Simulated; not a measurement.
# Sc3F6, revPBE: a self-consistent calculation at fixed positions

Program: an electronic-structure code (development build), plane waves with its own PAW datasets. The cell is a known structure type with other elements put in, then strained and with its atoms displaced. It was generated, and needn't be a real material.

## Input

Lengths are in Å, energies in eV and positions fractional. Keys for the starting density, mixing and convergence are left out.

```yaml
crystal:
  lattice:
    - [2.655491, 4.610991, 0.021299]
    - [-2.630338, 4.596469, -0.006934]
    - [0.026442, 0.007768, 5.004607]
  atoms:
    - { symbol: Sc, position: [0.035488, 0.985852, 0.984678] }
    - { symbol: F, position: [0.69807, 0.32017, 0.256845] }
    - { symbol: F, position: [0.977313, 0.671663, 0.25575] }
    - { symbol: F, position: [0.318245, 0.005671, 0.226242] }
    - { symbol: F, position: [0.021267, 0.337983, 0.74197] }
    - { symbol: F, position: [0.345094, 0.658377, 0.745275] }
    - { symbol: F, position: [0.669743, 0.998282, 0.745351] }
    - { symbol: Sc, position: [0.3079, 0.368197, 0.494895] }
    - { symbol: Sc, position: [0.670158, 0.671867, 0.485645] }
kpoints:
  mp_grid: { grid: [4, 4, 4], shift: [0.0, 0.5, 0.5] }
magnetization:
  spin_polarized: false
scf:
  occupations: { method: gaussian, width: 0.1052 }
  lower_state_search: "off"
hamiltonian:
  pseudopotentials: { kind: paw }
  xc: revpbe
basis:
  ecutwfc: 420
```

## Result

- Free energy: -11286.9945 eV per cell, -1254.1105 eV per atom (its zero depends on the PAW datasets)
- Energy extrapolated to zero smearing: -11286.9637 eV per cell
- Valence electrons: 75
- k-points at the start of the run: 32
- Spin: not polarised

Electrons near each atom are the smooth valence density's integral over a sphere (radii in Å: Sc 1.40, F 0.96). The spheres may overlap, only waves up to 11 Å⁻¹ are summed, and the values aren't ionic charges.

| Atom | Electrons |
|---|---|
| Sc 1 | 9.79 |
| F 2 | 6.74 |
| F 3 | 6.78 |
| F 4 | 6.76 |
| F 5 | 6.76 |
| F 6 | 6.78 |
| F 7 | 6.73 |
| Sc 8 | 9.98 |
| Sc 9 | 10.00 |

Long-wave Fourier components of the smooth valence density, as its integral over the cell times exp(-iG·r), in electrons:

| h k l | d, Å | Re | Im |
|---|---|---|---|
| 0 0 1 | 5.004 | -9.03 | -0.19 |
| 1 1 0 | 4.604 | -1.23 | -1.44 |
| 1 0 0 | 4.595 | 2.32 | -1.69 |
| 0 1 0 | 4.573 | -1.16 | 1.56 |
| 1 0 1 | 3.403 | 14.1 | -2.88 |
| 1 1 1 | 3.393 | 11.6 | -1.66 |
| 0 1 -1 | 3.389 | 16.1 | -0.54 |
| 1 1 -1 | 3.383 | 15.2 | -2.71 |
| 1 0 -1 | 3.367 | 9.88 | -1.33 |
| 0 1 1 | 3.363 | 16.1 | -0.06 |
| 2 1 0 | 2.660 | -0.50 | -1.29 |
| 1 2 0 | 2.648 | 2.69 | -2.17 |
| 1 -1 0 | 2.643 | 2.59 | 1.26 |
| 0 0 2 | 2.502 | -12.8 | 0.67 |

This state isn't known to be the ground state.
